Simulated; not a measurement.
# CdF11OZr2, r2SCAN: a self-consistent calculation at fixed positions

Program: an electronic-structure code (development build), plane waves with its own PAW datasets. The cell is a known structure type with other elements put in, at an estimated volume. It was generated, and needn't be a real material.

## Input

Lengths are in Å, energies in eV and positions fractional. Keys for the starting density, mixing and convergence are left out.

```yaml
crystal:
  lattice:
    - [4.621429, 3.455075, 0.0]
    - [4.621429, -3.455075, 0.0]
    - [3.347484, 0.0, -6.946258]
  atoms:
    - { symbol: Cd, position: [0.0, 0.0, 0.0] }
    - { symbol: F, position: [0.233, 0.8, 0.6902] }
    - { symbol: F, position: [0.2, 0.767, 0.3098] }
    - { symbol: F, position: [0.767, 0.2, 0.3098] }
    - { symbol: F, position: [0.8, 0.233, 0.6902] }
    - { symbol: O, position: [0.0, 0.0, 0.5] }
    - { symbol: F, position: [0.2777, 0.2777, 0.8882] }
    - { symbol: F, position: [0.7223, 0.7223, 0.1118] }
    - { symbol: F, position: [0.3369, 0.6631, 0.0] }
    - { symbol: F, position: [0.6631, 0.3369, 0.0] }
    - { symbol: Zr, position: [0.5068, 0.5068, 0.7637] }
    - { symbol: Zr, position: [0.4932, 0.4932, 0.2363] }
    - { symbol: F, position: [0.2556, 0.2556, 0.3457] }
    - { symbol: F, position: [0.7444, 0.7444, 0.6543] }
    - { symbol: F, position: [0.5, 0.5, 0.5] }
kpoints:
  mp_grid: { grid: [4, 4, 3], shift: [0.5, 0.5, 0.0] }
magnetization:
  spin_polarized: false
scf:
  occupations: { method: fermi_dirac }
  lower_state_search: "off"
hamiltonian:
  pseudopotentials: { kind: paw }
  xc: r2scan
basis:
  ecutwfc: 500
```

## Result

- Free energy: -26140.7227 eV per cell, -1742.7148 eV per atom (its zero depends on the PAW datasets)
- Energy extrapolated to zero smearing: -26140.5396 eV per cell
- Valence electrons: 127
- k-points at the start of the run: 16
- Spin: not polarised

Electrons near each atom are the smooth valence density's integral over a sphere (radii in Å: Cd 1.40, F 0.96, O 0.95, Zr 1.40). The spheres may overlap, only waves up to 11 Å⁻¹ are summed, and the values aren't ionic charges.

| Atom | Electrons |
|---|---|
| Cd 1 | 18.25 |
| F 2 | 6.70 |
| F 3 | 6.70 |
| F 4 | 6.70 |
| F 5 | 6.70 |
| O 6 | 4.99 |
| F 7 | 6.79 |
| F 8 | 6.79 |
| F 9 | 6.81 |
| F 10 | 6.81 |
| Zr 11 | 10.57 |
| Zr 12 | 10.57 |
| F 13 | 6.70 |
| F 14 | 6.70 |
| F 15 | 6.81 |

Long-wave Fourier components of the smooth valence density, as its integral over the cell times exp(-iG·r), in electrons:

| h k l | d, Å | Re | Im |
|---|---|---|---|
| 0 0 1 | 6.946 | 13.5 | 0.00 |
| 0 1 0 | 5.317 | -6.01 | 0.00 |
| 1 0 0 | 5.317 | -6.01 | 0.00 |
| 0 1 1 | 4.934 | 3.63 | 0.00 |
| 1 0 1 | 4.934 | 3.63 | 0.00 |
| 1 1 1 | 4.546 | 12.0 | 0.00 |
| 1 1 0 | 4.163 | 54.7 | 0.00 |
| 0 1 -1 | 3.750 | 8.19 | 0.00 |
| 1 0 -1 | 3.750 | 8.19 | 0.00 |
| 1 1 2 | 3.523 | 1.18 | 0.00 |
| 0 0 2 | 3.473 | 3.96 | 0.00 |
| 1 -1 0 | 3.455 | 34.6 | 0.00 |
| 0 1 2 | 3.366 | 37.6 | 0.00 |
| 1 0 2 | 3.366 | 37.6 | 0.00 |

This state isn't known to be the ground state.
